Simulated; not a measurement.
# Se8Na8K8, a composed functional: a self-consistent calculation at fixed positions

Program: an electronic-structure code (development build), plane waves with its own PAW datasets. The cell is a slab in vacuum. It was generated, and needn't be a real material.

## Input

Lengths are in Å, energies in eV and positions fractional. Keys for the starting density, mixing and convergence are left out.

```yaml
crystal:
  lattice:
    - [8.769181, 0.0, 0.0]
    - [0.018983, -4.85193, 0.0]
    - [0.0, 0.0, 32.18004047]
  atoms:
    - { symbol: Se, position: [0.381818, 0.250696, 0.44507664] }
    - { symbol: Se, position: [0.42189, 0.300643, 0.69416975] }
    - { symbol: Se, position: [0.869437, 0.783038, 0.45382081] }
    - { symbol: Se, position: [0.895275, 0.7534, 0.71216321] }
    - { symbol: Se, position: [0.117573, 0.253397, 0.30949983] }
    - { symbol: Se, position: [0.138288, 0.286485, 0.57481891] }
    - { symbol: Se, position: [0.602171, 0.814533, 0.32544856] }
    - { symbol: Se, position: [0.631194, 0.780776, 0.58982917] }
    - { symbol: Na, position: [0.082151, 0.289627, 0.47420981] }
    - { symbol: Na, position: [0.059378, 0.349177, 0.73586112] }
    - { symbol: Na, position: [0.561817, 0.786912, 0.42017648] }
    - { symbol: Na, position: [0.548686, 0.831213, 0.67434149] }
    - { symbol: Na, position: [0.448819, 0.223336, 0.34724798] }
    - { symbol: Na, position: [0.435689, 0.322583, 0.60839146] }
    - { symbol: Na, position: [0.869755, 0.782714, 0.29843279] }
    - { symbol: Na, position: [0.903806, 0.818864, 0.55634992] }
    - { symbol: K, position: [0.700023, 0.312237, 0.26413889] }
    - { symbol: K, position: [0.695786, 0.272815, 0.51146629] }
    - { symbol: K, position: [0.179685, 0.792915, 0.39416916] }
    - { symbol: K, position: [0.216603, 0.769077, 0.64954002] }
    - { symbol: K, position: [0.812235, 0.196383, 0.3828877] }
    - { symbol: K, position: [0.792008, 0.321292, 0.6400422] }
    - { symbol: K, position: [0.308888, 0.75676, 0.27595329] }
    - { symbol: K, position: [0.330048, 0.728585, 0.51928544] }
kpoints:
  mp_grid: { grid: [2, 4, 1], shift: [0.0, 0.5, 0.0] }
magnetization:
  spin_polarized: false
scf:
  occupations: { method: fermi_dirac }
  lower_state_search: "off"
hamiltonian:
  pseudopotentials: { kind: paw }
  xc: { exchange: b88, correlation: pbe }
efield:
  axis: 3
  dipole_correction: true
basis:
  ecutwfc: 420
```

## Result

- Free energy: -68108.1282 eV per cell, -2837.8387 eV per atom (its zero depends on the PAW datasets)
- Energy extrapolated to zero smearing: -68107.9942 eV per cell
- Valence electrons: 272
- k-points at the start of the run: 4
- Spin: not polarised

Electrons near each atom are the smooth valence density's integral over a sphere (radii in Å: Se 1.40, Na 1.40, K 1.40). The spheres may overlap, only waves up to 11 Å⁻¹ are summed, and the values aren't ionic charges.

| Atom | Electrons |
|---|---|
| Se 1 | 15.01 |
| Se 2 | 14.99 |
| Se 3 | 15.01 |
| Se 4 | 14.90 |
| Se 5 | 14.95 |
| Se 6 | 14.96 |
| Se 7 | 15.15 |
| Se 8 | 15.06 |
| Na 9 | 8.25 |
| Na 10 | 8.25 |
| Na 11 | 8.28 |
| Na 12 | 8.37 |
| Na 13 | 8.38 |
| Na 14 | 8.35 |
| Na 15 | 8.35 |
| Na 16 | 8.29 |
| K 17 | 7.85 |
| K 18 | 7.83 |
| K 19 | 7.84 |
| K 20 | 7.84 |
| K 21 | 7.87 |
| K 22 | 7.86 |
| K 23 | 7.89 |
| K 24 | 7.84 |

Long-wave Fourier components of the smooth valence density, as the integral over the cell of the density times exp(-iG·r), in electrons:

| h k l | d, Å | Re | Im |
|---|---|---|---|
| 0 0 1 | 32.180 | -170 | -2.06 |
| 0 0 2 | 16.090 | -8.98 | -0.52 |
| 0 0 3 | 10.727 | 66.2 | 3.73 |
| 1 0 0 | 8.769 | -9.20 | 5.68 |
| 1 0 1 | 8.461 | 11.0 | 2.26 |
| 1 0 -1 | 8.461 | 6.39 | -6.38 |
| 0 0 4 | 8.045 | 0.33 | -1.78 |
| 1 0 2 | 7.700 | -0.12 | 0.22 |
| 1 0 -2 | 7.700 | 0.62 | -6.31 |
| 1 0 3 | 6.789 | -22.1 | -3.17 |
| 1 0 -3 | 6.789 | -18.3 | 8.81 |
| 0 0 5 | 6.436 | -41.1 | -6.60 |
| 1 0 4 | 5.928 | 31.2 | -8.59 |
| 1 0 -4 | 5.928 | 28.2 | 7.88 |

This state isn't known to be the ground state.
